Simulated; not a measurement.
# CeSi2Be2C, r2SCAN with spin-orbit coupling: a self-consistent calculation at fixed positions

Program: an electronic-structure code (development build), plane waves with its own PAW datasets. The cell is a known structure type with other elements put in, at an estimated volume. It was generated, and needn't be a real material.

## Input

Lengths are in Å, energies in eV and positions fractional. Keys for the starting density, mixing and convergence are left out.

```yaml
crystal:
  lattice:
    - [3.900849, 0.0, 0.0]
    - [0.0, 3.900849, 0.0]
    - [0.0, 0.0, 5.137964]
  atoms:
    - { symbol: Ce, position: [0.0, 0.0, 0.0], spin: 1, spin_axis: [1.0, 0.0, 0.0] }
    - { symbol: Si, position: [0.5, 0.5, 0.224] }
    - { symbol: Si, position: [0.5, 0.5, 0.776] }
    - { symbol: Be, position: [0.0, 0.5, 0.5] }
    - { symbol: Be, position: [0.5, 0.0, 0.5] }
    - { symbol: C, position: [0.0, 0.0, 0.5] }
kpoints:
  mp_grid: { grid: [5, 5, 4], shift: [0.0, 0.0, 0.0] }
magnetization:
  noncollinear: true
  spin_orbit: true
scf:
  occupations: { method: cold, width: 0.1507 }
hamiltonian:
  pseudopotentials: { kind: paw_fr }
  xc: r2scan
basis:
  ecutwfc: 500
```

## Result

- Free energy: -8290.5938 eV per cell, -1381.7656 eV per atom (its zero depends on the PAW datasets)
- Energy extrapolated to zero smearing: -8290.5907 eV per cell
- Valence electrons: 28
- k-points at the start of the run: 27
- Spin: spinor wavefunctions, with every site's spin moment under 0.01 μB

Electrons near each atom are the smooth valence density's integral over a sphere (radii in Å: Ce 1.40, Si 1.40, Be 1.31, C 1.06). The spheres may overlap, only waves up to 11 Å⁻¹ are summed, and the values aren't ionic charges.

| Atom | Electrons |
|---|---|
| Ce 1 | 9.48 |
| Si 2 | 3.62 |
| Si 3 | 3.62 |
| Be 4 | 2.28 |
| Be 5 | 2.28 |
| C 6 | 3.72 |

Long-wave Fourier components of the smooth valence density, as its integral over the cell times exp(-iG·r), in electrons:

| h k l | d, Å | Re | Im |
|---|---|---|---|
| 0 0 1 | 5.138 | 3.29 | 0.00 |
| 0 1 0 | 3.901 | 5.80 | 0.00 |
| 1 0 0 | 3.901 | 5.80 | 0.00 |
| 0 1 1 | 3.107 | 1.88 | 0.00 |
| 0 1 -1 | 3.107 | 1.88 | 0.00 |
| 1 0 1 | 3.107 | 1.88 | 0.00 |
| 1 0 -1 | 3.107 | 1.88 | 0.00 |
| 1 1 0 | 2.758 | 6.81 | 0.00 |
| 1 -1 0 | 2.758 | 6.81 | 0.00 |
| 0 0 2 | 2.569 | 4.67 | 0.00 |
| 1 1 1 | 2.430 | 1.72 | 0.00 |
| 1 1 -1 | 2.430 | 1.72 | 0.00 |
| 1 -1 1 | 2.430 | 1.72 | 0.00 |
| 1 -1 -1 | 2.430 | 1.72 | 0.00 |

This state isn't known to be the ground state. An open f shell has many self-consistent states, and a run often ends in a higher one.
